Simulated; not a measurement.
# Ba4Cu2W2O12, r2SCAN: a self-consistent calculation at fixed positions

Program: an electronic-structure code (development build), plane waves with its own PAW datasets. The cell is a slab in vacuum. It was generated, and needn't be a real material.

## Input

Lengths are in Å, energies in eV and positions fractional. Keys for the starting density, mixing and convergence are left out.

```yaml
crystal:
  lattice:
    - [5.567844, 0.0, 0.0]
    - [-0.170225, -5.6563, 0.0]
    - [0.0, 0.0, 24.19976293]
  atoms:
    - { symbol: Ba, position: [0.347955, 0.885897, 0.4463155] }
    - { symbol: Ba, position: [0.756552, 0.333201, 0.63690286] }
    - { symbol: Ba, position: [0.869423, 0.38511, 0.44674066] }
    - { symbol: Ba, position: [0.282886, 0.884966, 0.64186432] }
    - { symbol: Cu, position: [0.88695, 0.884239, 0.35255635], spin: 1.0 }
    - { symbol: Cu, position: [0.323302, 0.381008, 0.54768776], spin: 1.0 }
    - { symbol: W, position: [0.376315, 0.390649, 0.35857924], spin: 1.0 }
    - { symbol: W, position: [0.799601, 0.85216, 0.54294228], spin: 1.0 }
    - { symbol: O, position: [0.146796, 0.135796, 0.3530677] }
    - { symbol: O, position: [0.57987, 0.614953, 0.5435989] }
    - { symbol: O, position: [0.615461, 0.170457, 0.35127798] }
    - { symbol: O, position: [0.094208, 0.599189, 0.54621472] }
    - { symbol: O, position: [0.586805, 0.634506, 0.35124311] }
    - { symbol: O, position: [0.026421, 0.119252, 0.5506871] }
    - { symbol: O, position: [0.096312, 0.614569, 0.35639438] }
    - { symbol: O, position: [0.571768, 0.085681, 0.54289869] }
    - { symbol: O, position: [0.350945, 0.353617, 0.44424879] }
    - { symbol: O, position: [0.795645, 0.8645, 0.62773924] }
    - { symbol: O, position: [0.836697, 0.897755, 0.45740637] }
    - { symbol: O, position: [0.282277, 0.356067, 0.64875689] }
kpoints:
  mp_grid: { grid: [3, 3, 1], shift: [0.0, 0.0, 0.0] }
magnetization:
  spin_polarized: true
scf:
  occupations: { method: fermi_dirac }
hamiltonian:
  pseudopotentials: { kind: paw }
  xc: r2scan
efield:
  axis: 3
  dipole_correction: true
  amplitude: -0.294
basis:
  ecutwfc: 500
```

## Result

- Free energy: -64748.5649 eV per cell, -3237.4282 eV per atom (its zero depends on the PAW datasets)
- Energy extrapolated to zero smearing: -64748.5467 eV per cell
- Valence electrons: 178
- k-points at the start of the run: 5
- Spin: collinear
- Total spin moment of the cell: about 2.0 μB

Electrons near each atom are the smooth valence density's integral over a sphere (radii in Å: Ba 1.40, Cu 1.40, W 1.40, O 0.95). The spheres may overlap, only waves up to 11 Å⁻¹ are summed, and the values aren't ionic charges. The spin moments are the program's own, from other spheres that don't overlap.

| Atom | Electrons | Spin moment, μB |
|---|---|---|
| Ba 1 | 7.37 | 0.00 |
| Ba 2 | 7.36 | 0.00 |
| Ba 3 | 7.36 | 0.00 |
| Ba 4 | 7.35 | 0.00 |
| Cu 5 | 18.33 | 0.65 |
| Cu 6 | 18.83 | 0.65 |
| W 7 | 13.20 | 0.00 |
| W 8 | 13.19 | 0.01 |
| O 9 | 5.71 | 0.10 |
| O 10 | 5.84 | 0.06 |
| O 11 | 5.69 | 0.05 |
| O 12 | 5.68 | 0.11 |
| O 13 | 5.76 | 0.05 |
| O 14 | 5.70 | 0.08 |
| O 15 | 5.66 | 0.12 |
| O 16 | 5.76 | 0.04 |
| O 17 | 5.64 | 0.00 |
| O 18 | 5.68 | 0.00 |
| O 19 | 5.65 | 0.00 |
| O 20 | 5.54 | 0.04 |

Long-wave Fourier components of the smooth valence density, as its integral over the cell times exp(-iG·r), in electrons:

| h k l | d, Å | Re | Im |
|---|---|---|---|
| 0 0 1 | 24.200 | -139 | -14.8 |
| 0 0 2 | 12.100 | 51.1 | 11.8 |
| 0 0 3 | 8.067 | 23.4 | 11.2 |
| 0 0 4 | 6.050 | -41.0 | -39.1 |
| 0 1 0 | 5.656 | -0.09 | -2.33 |
| 1 0 0 | 5.565 | -0.01 | -1.91 |
| 0 1 1 | 5.508 | 6.42 | -0.90 |
| 0 1 -1 | 5.508 | -3.28 | 5.69 |
| 1 0 1 | 5.424 | 5.38 | -2.98 |
| 1 0 -1 | 5.424 | -2.95 | 7.00 |
| 0 1 2 | 5.124 | -10.3 | 1.90 |
| 0 1 -2 | 5.124 | 0.94 | -6.98 |
| 1 0 2 | 5.056 | -8.23 | 3.99 |
| 1 0 -2 | 5.056 | 0.40 | -8.65 |

This state isn't known to be the ground state.
